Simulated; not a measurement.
# Cu2FeSnS4, r2SCAN +U: a self-consistent calculation at fixed positions

Program: an electronic-structure code (development build), plane waves with its own PAW datasets. The cell matches entry 9004745 of the Crystallography Open Database, at 1.010 times its volume per atom.

## Input

Lengths are in Å, energies in eV and positions fractional. Keys for the starting density, mixing and convergence are left out.

```yaml
crystal:
  lattice:
    - [-2.7336267, 2.7336267, 5.38047161]
    - [2.7336267, -2.7336267, 5.38047161]
    - [2.7336267, 2.7336267, -5.38047161]
  atoms:
    - { symbol: Cu, position: [0.75, 0.25, 0.5], spin: 1.0 }
    - { symbol: Cu, position: [0.25, 0.75, 0.5], spin: -1.0 }
    - { symbol: Fe, position: [0.0, 0.0, 0.0], spin: 4.0 }
    - { symbol: Sn, position: [0.5, 0.5, 0.0] }
    - { symbol: S, position: [0.62593, 0.62593, 0.51162] }
    - { symbol: S, position: [0.37407, 0.88569, 0.0] }
    - { symbol: S, position: [0.11431, 0.11431, 0.48838] }
    - { symbol: S, position: [0.88569, 0.37407, 0.0] }
kpoints:
  mp_grid: { grid: [4, 4, 5], shift: [0.5, 0.5, 0.0] }
magnetization:
  spin_polarized: true
scf:
  occupations: { method: fermi_dirac }
hamiltonian:
  pseudopotentials: { kind: paw }
  xc: r2scan
  hubbard:
    projectors: all-electron-ortho-atomic
    sites: [{ species: Fe, l: d, u_eff: 6.01 }]
basis:
  ecutwfc: 500
```

## Result

- Free energy: -27412.6095 eV per cell, -3426.5762 eV per atom (its zero depends on the PAW datasets)
- Energy extrapolated to zero smearing: -27412.6088 eV per cell
- Valence electrons: 92
- k-points at the start of the run: 40
- Spin: collinear
- Total spin moment of the cell: about 4.0 μB

Electrons near each atom are the smooth valence density's integral over a sphere (radii in Å: Cu 1.40, Fe 1.40, Sn 1.40, S 1.32). The spheres may overlap, only waves up to 11 Å⁻¹ are summed, and the values aren't ionic charges. The spin moments are the program's own, from other spheres that don't overlap.

| Atom | Electrons | Spin moment, μB |
|---|---|---|
| Cu 1 | 18.73 | 0.02 |
| Cu 2 | 18.73 | 0.02 |
| Fe 3 | 15.32 | 3.54 |
| Sn 4 | 12.36 | 0.01 |
| S 5 | 5.50 | 0.02 |
| S 6 | 5.50 | 0.02 |
| S 7 | 5.50 | 0.02 |
| S 8 | 5.50 | 0.02 |

Eigenvalues of the Hubbard occupation matrices (spin up; spin down):

- Fe 3 3d: 0.99 0.99 0.99 1.00 1.00; 0.04 0.06 0.08 0.11 0.98

Long-wave Fourier components of the smooth valence density, as its integral over the cell times exp(-iG·r), in electrons:

| h k l | d, Å | Re | Im |
|---|---|---|---|
| 1 1 -1 | 5.380 | -10.4 | 0.00 |
| 0 1 0 | 4.874 | 3.23 | 0.00 |
| 0 1 -1 | 4.874 | 3.25 | 0.00 |
| 1 0 0 | 4.874 | 3.25 | 0.00 |
| 1 0 -1 | 4.874 | 3.23 | 0.00 |
| 0 0 1 | 3.866 | -9.78 | 0.00 |
| 1 -1 0 | 3.866 | -9.78 | 0.00 |
| 0 2 -1 | 3.140 | 49.7 | 11.4 |
| 1 1 0 | 3.140 | 49.7 | -11.4 |
| 1 1 -2 | 3.140 | 49.7 | -11.4 |
| 2 0 -1 | 3.140 | 49.7 | 11.4 |
| 1 2 -2 | 2.999 | 2.95 | 0.00 |
| 1 2 -1 | 2.999 | 2.91 | 0.00 |
| 2 1 -2 | 2.999 | 2.91 | 0.00 |

This state isn't known to be the ground state.
